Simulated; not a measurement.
# Rb4Si2As4, PBEsol: a self-consistent calculation at fixed positions

Program: an electronic-structure code (development build), plane waves with its own PAW datasets. The cell is a known structure type with other elements put in, then strained and with its atoms displaced. It was generated, and needn't be a real material.

## Input

Lengths are in Å, energies in eV and positions fractional. Keys for the starting density, mixing and convergence are left out.

```yaml
crystal:
  lattice:
    - [-0.044015, -0.073883, 6.257641]
    - [7.020488, -3.757309, 3.122937]
    - [7.029271, 3.690183, -3.221833]
  atoms:
    - { symbol: Rb, position: [0.321621, 0.021344, 0.680815] }
    - { symbol: Rb, position: [0.651791, 0.991598, 0.298045] }
    - { symbol: Rb, position: [0.212651, 0.663281, 0.049503] }
    - { symbol: Rb, position: [0.847734, 0.301327, 0.980742] }
    - { symbol: Si, position: [0.288923, 0.469973, 0.50717] }
    - { symbol: Si, position: [0.722346, 0.499734, 0.495434] }
    - { symbol: As, position: [0.357009, 0.735917, 0.42938] }
    - { symbol: As, position: [0.671982, 0.258176, 0.553969] }
    - { symbol: As, position: [0.172171, 0.426497, 0.741416] }
    - { symbol: As, position: [0.826377, 0.588081, 0.256159] }
kpoints:
  mp_grid: { grid: [4, 3, 3], shift: [0.5, 0.0, 0.5] }
magnetization:
  spin_polarized: false
scf:
  occupations: { method: fermi_dirac, width: 0.0661 }
  lower_state_search: "off"
hamiltonian:
  pseudopotentials: { kind: paw }
  xc: pbesol
basis:
  ecutwfc: 420
```

## Result

- Free energy: -33365.9855 eV per cell, -3336.5985 eV per atom (its zero depends on the PAW datasets)
- Energy extrapolated to zero smearing: -33365.9854 eV per cell
- Valence electrons: 104
- k-points at the start of the run: 18
- Spin: not polarised

Electrons near each atom are the smooth valence density's integral over a sphere (radii in Å: Rb 1.40, Si 1.40, As 1.40). The spheres may overlap, only waves up to 11 Å⁻¹ are summed, and the values aren't ionic charges.

| Atom | Electrons |
|---|---|
| Rb 1 | 7.46 |
| Rb 2 | 7.46 |
| Rb 3 | 7.48 |
| Rb 4 | 7.46 |
| Si 5 | 3.74 |
| Si 6 | 4.07 |
| As 7 | 14.39 |
| As 8 | 14.51 |
| As 9 | 14.16 |
| As 10 | 14.22 |

Long-wave Fourier components of the smooth valence density, as its integral over the cell times exp(-iG·r), in electrons:

| h k l | d, Å | Re | Im |
|---|---|---|---|
| 0 1 1 | 7.024 | 26.0 | 0.69 |
| 0 1 0 | 6.554 | -23.6 | -0.75 |
| 0 0 1 | 6.502 | -23.6 | -3.00 |
| 1 0 -1 | 5.745 | -1.85 | -4.06 |
| 1 1 0 | 5.685 | 2.40 | -1.78 |
| 1 1 -1 | 4.827 | -2.03 | 1.49 |
| 1 0 0 | 4.715 | -4.37 | -0.15 |
| 1 0 -2 | 3.986 | -13.5 | 4.14 |
| 0 2 1 | 3.970 | -14.3 | 1.75 |
| 1 2 0 | 3.970 | 15.6 | -2.93 |
| 1 -1 -1 | 3.946 | 16.2 | 0.92 |
| 0 1 2 | 3.935 | -10.4 | -3.87 |
| 1 1 1 | 3.884 | -16.8 | 0.51 |
| 1 -1 -2 | 3.775 | -4.73 | 1.45 |

This state isn't known to be the ground state.
